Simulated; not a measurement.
# Ge4Zr4, PBE: a self-consistent calculation at fixed positions

Program: an electronic-structure code (development build), plane waves with its own PAW datasets. The cell is a known structure type with other elements put in, then strained and with its atoms displaced. It was generated, and needn't be a real material.

## Input

Lengths are in Å, energies in eV and positions fractional. Keys for the starting density, mixing and convergence are left out.

```yaml
crystal:
  lattice:
    - [3.997078, -0.060941, -0.039652]
    - [2.090546, -6.140118, 0.011464]
    - [0.058664, 0.030663, -5.925163]
  atoms:
    - { symbol: Ge, position: [0.385059, 0.189984, 0.479779] }
    - { symbol: Ge, position: [0.569967, 0.803382, 0.934381] }
    - { symbol: Ge, position: [0.556867, 0.800959, 0.537228] }
    - { symbol: Ge, position: [0.364936, 0.222526, 0.038953] }
    - { symbol: Zr, position: [0.069959, 0.903115, 0.254099] }
    - { symbol: Zr, position: [0.004747, 0.072526, 0.785419] }
    - { symbol: Zr, position: [0.252646, 0.547573, 0.779558] }
    - { symbol: Zr, position: [0.788427, 0.456358, 0.263332] }
kpoints:
  mp_grid: { grid: [5, 3, 3], shift: [0.0, 0.0, 0.5] }
magnetization:
  spin_polarized: false
scf:
  occupations: { method: fermi_dirac, width: 0.0388 }
  lower_state_search: "off"
hamiltonian:
  pseudopotentials: { kind: paw }
  xc: pbe
basis:
  ecutwfc: 420
```

## Result

- Free energy: -33918.7898 eV per cell, -4239.8487 eV per atom (its zero depends on the PAW datasets)
- Energy extrapolated to zero smearing: -33918.7839 eV per cell
- Valence electrons: 104
- k-points at the start of the run: 23
- Spin: not polarised

Electrons near each atom are the smooth valence density's integral over a sphere (radii in Å: Ge 1.40, Zr 1.40). The spheres may overlap, only waves up to 11 Å⁻¹ are summed, and the values aren't ionic charges.

| Atom | Electrons |
|---|---|
| Ge 1 | 13.34 |
| Ge 2 | 13.57 |
| Ge 3 | 13.54 |
| Ge 4 | 13.45 |
| Zr 5 | 10.21 |
| Zr 6 | 10.41 |
| Zr 7 | 10.18 |
| Zr 8 | 10.09 |

Long-wave Fourier components of the smooth valence density, as its integral over the cell times exp(-iG·r), in electrons:

| h k l | d, Å | Re | Im |
|---|---|---|---|
| 0 1 0 | 6.107 | 12.9 | 1.28 |
| 0 0 1 | 5.924 | 1.96 | 2.94 |
| 0 1 -1 | 4.275 | 5.56 | -3.33 |
| 0 1 1 | 4.230 | -8.83 | 0.62 |
| 1 1 0 | 3.832 | -16.7 | -8.39 |
| 1 0 0 | 3.763 | -19.4 | -10.6 |
| 1 1 1 | 3.241 | -0.06 | 2.46 |
| 1 0 1 | 3.209 | 7.72 | -6.33 |
| 1 1 -1 | 3.194 | 3.40 | 2.66 |
| 1 0 -1 | 3.145 | -1.59 | 2.47 |
| 0 2 0 | 3.054 | -16.0 | 2.55 |
| 0 0 2 | 2.962 | 10.8 | 6.61 |
| 1 2 0 | 2.896 | 16.3 | 1.91 |
| 1 -1 0 | 2.809 | 13.9 | 0.59 |

This state isn't known to be the ground state.
